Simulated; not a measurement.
# CaSnB2O6, PBE: a self-consistent calculation at fixed positions

Program: an electronic-structure code (development build), plane waves with its own PAW datasets. The cell is a slab in vacuum. It was generated, and needn't be a real material.

## Input

Lengths are in Å, energies in eV and positions fractional. Keys for the starting density, mixing and convergence are left out.

```yaml
crystal:
  lattice:
    - [4.976341, 0.0, 0.0]
    - [2.498498, 5.548883, 0.0]
    - [0.0, 0.0, 11.81958]
  atoms:
    - { symbol: Ca, position: [0.925224, 0.96756, 0.05429] }
    - { symbol: Sn, position: [0.244316, 0.365377, 0.2293] }
    - { symbol: B, position: [0.622963, 0.645189, 0.13712] }
    - { symbol: B, position: [0.87674, 0.107891, 0.324532] }
    - { symbol: O, position: [0.436309, 0.598486, 0.222286] }
    - { symbol: O, position: [0.888851, 0.637513, 0.151663] }
    - { symbol: O, position: [0.458917, 0.707124, 0.030957] }
    - { symbol: O, position: [0.006743, 0.164351, 0.221902] }
    - { symbol: O, position: [0.601397, 0.093605, 0.30499] }
    - { symbol: O, position: [0.421477, 0.238173, 0.064639] }
kpoints:
  mp_grid: { grid: [4, 3, 1], shift: [0.5, 0.0, 0.0] }
magnetization:
  spin_polarized: false
scf:
  occupations: { method: fermi_dirac }
  lower_state_search: "off"
hamiltonian:
  pseudopotentials: { kind: paw }
  xc: pbe
basis:
  ecutwfc: 420
```

## Result

- Free energy: -11556.9344 eV per cell, -1155.6934 eV per atom (its zero depends on the PAW datasets)
- Energy extrapolated to zero smearing: -11556.8375 eV per cell
- Valence electrons: 66
- k-points at the start of the run: 6
- Spin: not polarised

Electrons near each atom are the smooth valence density's integral over a sphere (radii in Å: Ca 1.40, Sn 1.40, B 1.15, O 0.95). The spheres may overlap, only waves up to 11 Å⁻¹ are summed, and the values aren't ionic charges.

| Atom | Electrons |
|---|---|
| Ca 1 | 8.35 |
| Sn 2 | 12.51 |
| B 3 | 4.88 |
| B 4 | 3.55 |
| O 5 | 5.77 |
| O 6 | 5.92 |
| O 7 | 5.64 |
| O 8 | 5.75 |
| O 9 | 5.73 |
| O 10 | 5.48 |

Long-wave Fourier components of the smooth valence density, as its integral over the cell times exp(-iG·r), in electrons:

| h k l | d, Å | Re | Im |
|---|---|---|---|
| 0 0 1 | 11.820 | 26.0 | -46.5 |
| 0 0 2 | 5.910 | -14.1 | -20.5 |
| 0 1 0 | 5.549 | -1.25 | -6.99 |
| 0 1 1 | 5.023 | -10.1 | 9.78 |
| 0 1 -1 | 5.023 | 8.87 | 0.83 |
| 1 1 0 | 4.544 | -0.23 | 9.33 |
| 1 0 0 | 4.538 | -3.43 | -4.23 |
| 1 1 1 | 4.241 | 9.26 | 4.55 |
| 1 1 -1 | 4.241 | -5.17 | -2.12 |
| 1 0 1 | 4.236 | -5.69 | -0.74 |
| 1 0 -1 | 4.236 | 3.57 | -1.98 |
| 0 1 2 | 4.045 | 13.4 | 18.0 |
| 0 1 -2 | 4.045 | 4.86 | 5.69 |
| 0 0 3 | 3.940 | 0.49 | 4.86 |

This state isn't known to be the ground state.
